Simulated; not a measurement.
# Y2Al2As6, PBE: a self-consistent calculation at fixed positions

Program: an electronic-structure code (development build), plane waves with its own PAW datasets. The cell is a known structure type with other elements put in, at an estimated volume. It was generated, and needn't be a real material.

## Input

Lengths are in Å, energies in eV and positions fractional. Keys for the starting density, mixing and convergence are left out.

```yaml
crystal:
  lattice:
    - [2.182711, 3.780562, 0.0]
    - [-2.182711, 3.780562, 0.0]
    - [0.0, 0.0, 12.479413]
  atoms:
    - { symbol: "Y", position: [0.0, 0.0, 0.0] }
    - { symbol: "Y", position: [0.0, 0.0, 0.5] }
    - { symbol: Al, position: [0.3333, 0.3334, 0.25] }
    - { symbol: Al, position: [0.6666, 0.6667, 0.75] }
    - { symbol: As, position: [0.0, 0.0, 0.25] }
    - { symbol: As, position: [0.0, 0.0, 0.75] }
    - { symbol: As, position: [0.3333, 0.3334, 0.077] }
    - { symbol: As, position: [0.6666, 0.6667, 0.577] }
    - { symbol: As, position: [0.3333, 0.3334, 0.423] }
    - { symbol: As, position: [0.6667, 0.6667, 0.923] }
kpoints:
  mp_grid: { grid: [5, 5, 2], shift: [0.0, 0.0, 0.5] }
magnetization:
  spin_polarized: false
scf:
  occupations: { method: gaussian, width: 0.0983 }
  lower_state_search: "off"
hamiltonian:
  pseudopotentials: { kind: paw }
  xc: pbe
basis:
  ecutwfc: 420
```

## Result

- Free energy: -37908.5847 eV per cell, -3790.8585 eV per atom (its zero depends on the PAW datasets)
- Energy extrapolated to zero smearing: -37908.5684 eV per cell
- Valence electrons: 118
- k-points at the start of the run: 25
- Spin: not polarised

Electrons near each atom are the smooth valence density's integral over a sphere (radii in Å: Y 1.40, Al 1.40, As 1.40). The spheres may overlap, only waves up to 11 Å⁻¹ are summed, and the values aren't ionic charges.

| Atom | Electrons |
|---|---|
| Y 1 | 9.21 |
| Y 2 | 9.21 |
| Al 3 | 2.81 |
| Al 4 | 2.81 |
| As 5 | 14.14 |
| As 6 | 14.14 |
| As 7 | 14.42 |
| As 8 | 14.42 |
| As 9 | 14.42 |
| As 10 | 14.42 |

Long-wave Fourier components of the smooth valence density, as its integral over the cell times exp(-iG·r), in electrons:

| h k l | d, Å | Re | Im |
|---|---|---|---|
| 0 0 2 | 6.240 | 17.5 | 0.00 |
| 1 0 0 | 3.781 | 12.1 | 0.00 |
| 0 1 0 | 3.781 | 12.1 | 0.01 |
| 1 1 0 | 3.781 | 12.1 | 0.00 |
| 0 1 1 | 3.618 | -19.8 | 0.01 |
| 0 1 -1 | 3.618 | 19.8 | -0.01 |
| 1 0 1 | 3.618 | -19.8 | 0.00 |
| 1 0 -1 | 3.618 | 19.8 | 0.01 |
| 1 1 1 | 3.618 | 19.8 | 0.00 |
| 1 1 -1 | 3.618 | -19.8 | 0.01 |
| 0 1 2 | 3.233 | -21.0 | 0.00 |
| 0 1 -2 | 3.233 | -21.0 | 0.00 |
| 1 0 2 | 3.233 | -21.0 | 0.00 |
| 1 0 -2 | 3.233 | -21.0 | -0.01 |

This state isn't known to be the ground state.
